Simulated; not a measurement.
# Hg2I2, r2SCAN0: a self-consistent calculation at fixed positions

Program: an electronic-structure code (development build), plane waves with its own PAW datasets. The cell is strained, with displaced atoms. It was generated, and needn't be a real material.

## Input

Lengths are in Å, energies in eV and positions fractional. Keys for the starting density, mixing and convergence are left out.

```yaml
crystal:
  lattice:
    - [0.008612, 4.864708, 0.056925]
    - [4.758013, 0.008612, 0.001708]
    - [2.381298, 2.36954, -5.546687]
  atoms:
    - { symbol: Hg, position: [0.100352, 0.054526, 0.79177] }
    - { symbol: Hg, position: [0.844521, 0.902481, 0.240196] }
    - { symbol: I, position: [0.363108, 0.325121, 0.308859] }
    - { symbol: I, position: [0.685704, 0.657706, 0.679357] }
kpoints:
  mp_grid: { grid: [3, 3, 2], shift: [0, 0, 0] }
magnetization:
  spin_polarized: false
scf:
  occupations: { method: fermi_dirac }
hamiltonian:
  pseudopotentials: { kind: paw }
  xc: r2scan0
basis:
  ecutwfc: 500
```

## Result

The hybrid ran on the mesh above. Its free energy and density were then corrected to a 4×4×3 mesh, by adding the change that an r2SCAN run showed between the two meshes.

- Free energy: -42707.3002 eV per cell, -10676.8250 eV per atom (its zero depends on the PAW datasets)
- Valence electrons: 74
- k-points at the start of the run: 10
- Spin: not polarised

Electrons near each atom are the smooth valence density's integral over a sphere (radii in Å: Hg 1.40, I 1.40). The spheres may overlap, only waves up to 11 Å⁻¹ are summed, and the values aren't ionic charges.

| Atom | Electrons |
|---|---|
| Hg 1 | 18.62 |
| Hg 2 | 18.74 |
| I 3 | 15.15 |
| I 4 | 15.23 |

Long-wave Fourier components of the smooth valence density, as the integral over the cell of the density times exp(-iG·r), in electrons:

| h k l | d, Å | Re | Im |
|---|---|---|---|
| 0 0 1 | 5.575 | -5.77 | -0.99 |
| 1 0 0 | 4.497 | 8.06 | 5.91 |
| 1 0 1 | 4.420 | 11.2 | 3.60 |
| 0 1 0 | 4.377 | 14.7 | 3.05 |
| 0 1 1 | 4.375 | 3.44 | -0.74 |
| 1 1 1 | 3.407 | 48.9 | 4.24 |
| 1 -1 0 | 3.395 | 47.8 | -3.61 |
| 1 0 -1 | 2.987 | 5.40 | -7.81 |
| 0 1 -1 | 2.930 | 12.4 | -1.44 |
| 1 1 0 | 2.930 | -2.53 | 3.08 |
| 0 1 2 | 2.928 | 2.30 | 3.61 |
| 1 -1 -1 | 2.921 | -10.9 | 1.22 |
| 1 0 2 | 2.920 | 8.99 | -1.24 |
| 1 1 2 | 2.885 | -5.36 | 0.28 |

This state isn't known to be the ground state.
